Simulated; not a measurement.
# O6Tl6Sb2C2, PBE: a self-consistent calculation at fixed positions

Program: an electronic-structure code (development build), plane waves with its own PAW datasets. The cell is a known structure type with other elements put in, then strained and with its atoms displaced. It was generated, and needn't be a real material.

## Input

Lengths are in Å, energies in eV and positions fractional. Keys for the starting density, mixing and convergence are left out.

```yaml
crystal:
  lattice:
    - [4.066064, 6.847681, 0.001766]
    - [-3.945165, 6.841227, -0.0024]
    - [0.003367, -0.000327, 6.462187]
  atoms:
    - { symbol: O, position: [0.667966, 0.514556, 0.265644] }
    - { symbol: O, position: [0.330863, 0.493912, 0.747928] }
    - { symbol: O, position: [0.807656, 0.158161, 0.279039] }
    - { symbol: O, position: [0.201067, 0.817997, 0.739472] }
    - { symbol: O, position: [0.016986, 0.300431, 0.260415] }
    - { symbol: O, position: [0.981768, 0.705535, 0.745351] }
    - { symbol: Tl, position: [0.242858, 0.913389, 0.247043] }
    - { symbol: Tl, position: [0.749737, 0.080451, 0.764972] }
    - { symbol: Tl, position: [0.856603, 0.733503, 0.253922] }
    - { symbol: Tl, position: [0.170646, 0.242245, 0.76066] }
    - { symbol: Sb, position: [0.493489, 0.001932, 0.998094] }
    - { symbol: Sb, position: [0.494341, 0.986772, 0.491615] }
    - { symbol: C, position: [0.836085, 0.326309, 0.270436] }
    - { symbol: C, position: [0.1674, 0.690595, 0.744663] }
    - { symbol: Tl, position: [0.402354, 0.338588, 0.247998] }
    - { symbol: Tl, position: [0.594688, 0.663488, 0.746827] }
kpoints:
  mp_grid: { grid: [3, 3, 3], shift: [0.5, 0.5, 0.5] }
magnetization:
  spin_polarized: false
scf:
  occupations: { method: fermi_dirac }
  lower_state_search: "off"
hamiltonian:
  pseudopotentials: { kind: paw }
  xc: pbe
basis:
  ecutwfc: 420
```

## Result

- Free energy: -85532.8871 eV per cell, -5345.8054 eV per atom (its zero depends on the PAW datasets)
- Energy extrapolated to zero smearing: -85532.7766 eV per cell
- Valence electrons: 152
- k-points at the start of the run: 14
- Spin: not polarised

Electrons near each atom are the smooth valence density's integral over a sphere (radii in Å: O 0.95, Tl 1.40, Sb 1.40, C 1.06). The spheres may overlap, only waves up to 11 Å⁻¹ are summed, and the values aren't ionic charges.

| Atom | Electrons |
|---|---|
| O 1 | 5.66 |
| O 2 | 5.64 |
| O 3 | 5.64 |
| O 4 | 6.10 |
| O 5 | 5.77 |
| O 6 | 5.69 |
| Tl 7 | 11.23 |
| Tl 8 | 11.21 |
| Tl 9 | 11.17 |
| Tl 10 | 11.23 |
| Sb 11 | 13.26 |
| Sb 12 | 13.23 |
| C 13 | 4.73 |
| C 14 | 5.57 |
| Tl 15 | 11.20 |
| Tl 16 | 11.22 |

Long-wave Fourier components of the smooth valence density, as its integral over the cell times exp(-iG·r), in electrons:

| h k l | d, Å | Re | Im |
|---|---|---|---|
| 1 0 0 | 6.943 | -19.3 | -2.33 |
| 0 1 0 | 6.885 | 21.4 | 2.25 |
| 1 1 0 | 6.844 | -19.4 | -0.99 |
| 0 0 1 | 6.462 | -1.50 | -0.46 |
| 1 0 1 | 4.732 | 8.33 | -3.20 |
| 1 0 -1 | 4.728 | -9.72 | 0.27 |
| 0 1 -1 | 4.714 | 13.0 | -2.70 |
| 0 1 1 | 4.710 | -10.3 | -0.76 |
| 1 1 -1 | 4.699 | 8.04 | 1.69 |
| 1 1 1 | 4.699 | -11.1 | 2.74 |
| 1 -1 0 | 4.005 | -8.07 | -1.54 |
| 2 1 0 | 3.981 | 9.14 | 2.75 |
| 1 2 0 | 3.949 | -9.74 | -0.33 |
| 2 0 0 | 3.472 | -1.94 | 2.48 |

This state isn't known to be the ground state.
